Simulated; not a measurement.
# As8Zn8, a composed functional: a self-consistent calculation at fixed positions

Program: an electronic-structure code (development build), plane waves with its own PAW datasets. The cell is strained, with displaced atoms. It was generated, and needn't be a real material.

## Input

Lengths are in Å, energies in eV and positions fractional. Keys for the starting density, mixing and convergence are left out.

```yaml
crystal:
  lattice:
    - [5.637875, -0.057503, 0.041654]
    - [-0.073744, 7.143979, 0.086011]
    - [0.055488, 0.089342, 7.579765]
  atoms:
    - { symbol: As, position: [0.138833, 0.079481, 0.1066] }
    - { symbol: As, position: [0.379702, 0.942417, 0.588403] }
    - { symbol: As, position: [0.64382, 0.422867, 0.887044] }
    - { symbol: As, position: [0.878827, 0.578116, 0.400998] }
    - { symbol: As, position: [0.851216, 0.936635, 0.885164] }
    - { symbol: As, position: [0.628102, 0.056244, 0.398935] }
    - { symbol: As, position: [0.382552, 0.575477, 0.110915] }
    - { symbol: As, position: [0.129594, 0.444223, 0.593709] }
    - { symbol: Zn, position: [0.538953, 0.632671, 0.619075] }
    - { symbol: Zn, position: [0.949711, 0.392642, 0.135742] }
    - { symbol: Zn, position: [0.049578, 0.884428, 0.365385] }
    - { symbol: Zn, position: [0.455644, 0.132235, 0.870579] }
    - { symbol: Zn, position: [0.457446, 0.393934, 0.361402] }
    - { symbol: Zn, position: [0.056057, 0.617777, 0.860998] }
    - { symbol: Zn, position: [0.931589, 0.134163, 0.641399] }
    - { symbol: Zn, position: [0.553789, 0.890933, 0.13871] }
kpoints:
  mp_grid: { grid: [3, 3, 3], shift: [0.5, 0.5, 0.5] }
magnetization:
  spin_polarized: false
scf:
  occupations: { method: fermi_dirac }
  lower_state_search: "off"
hamiltonian:
  pseudopotentials: { kind: paw }
  xc: { exchange: r2scan, correlation: pbe }
basis:
  ecutwfc: 500
```

## Result

- Free energy: -65515.0826 eV per cell, -4094.6927 eV per atom (its zero depends on the PAW datasets)
- Energy extrapolated to zero smearing: -65515.0824 eV per cell
- Valence electrons: 216
- k-points at the start of the run: 14
- Spin: not polarised

Electrons near each atom are the smooth valence density's integral over a sphere (radii in Å: As 1.40, Zn 1.40). The spheres may overlap, only waves up to 11 Å⁻¹ are summed, and the values aren't ionic charges.

| Atom | Electrons |
|---|---|
| As 1 | 14.20 |
| As 2 | 14.48 |
| As 3 | 14.22 |
| As 4 | 14.40 |
| As 5 | 14.21 |
| As 6 | 14.51 |
| As 7 | 14.21 |
| As 8 | 14.38 |
| Zn 9 | 11.30 |
| Zn 10 | 11.26 |
| Zn 11 | 11.36 |
| Zn 12 | 11.36 |
| Zn 13 | 11.32 |
| Zn 14 | 11.20 |
| Zn 15 | 11.30 |
| Zn 16 | 11.35 |

Long-wave Fourier components of the smooth valence density, as its integral over the cell times exp(-iG·r), in electrons:

| h k l | d, Å | Re | Im |
|---|---|---|---|
| 0 0 1 | 7.577 | -3.76 | -1.54 |
| 0 1 0 | 7.141 | -0.19 | 0.32 |
| 1 0 0 | 5.636 | -2.70 | 3.13 |
| 0 1 1 | 5.261 | 3.14 | -4.66 |
| 0 1 -1 | 5.136 | -2.60 | -4.71 |
| 1 0 1 | 4.556 | -4.03 | 2.62 |
| 1 0 -1 | 4.490 | 4.05 | -0.59 |
| 1 -1 0 | 4.470 | -5.28 | 3.40 |
| 1 1 0 | 4.380 | -3.71 | 2.09 |
| 1 -1 -1 | 3.855 | 12.0 | 1.43 |
| 1 -1 1 | 3.845 | 9.86 | -5.21 |
| 1 1 1 | 3.837 | 6.96 | 0.83 |
| 0 0 2 | 3.789 | 15.5 | 1.29 |
| 1 1 -1 | 3.750 | 13.7 | -1.96 |

This state isn't known to be the ground state.
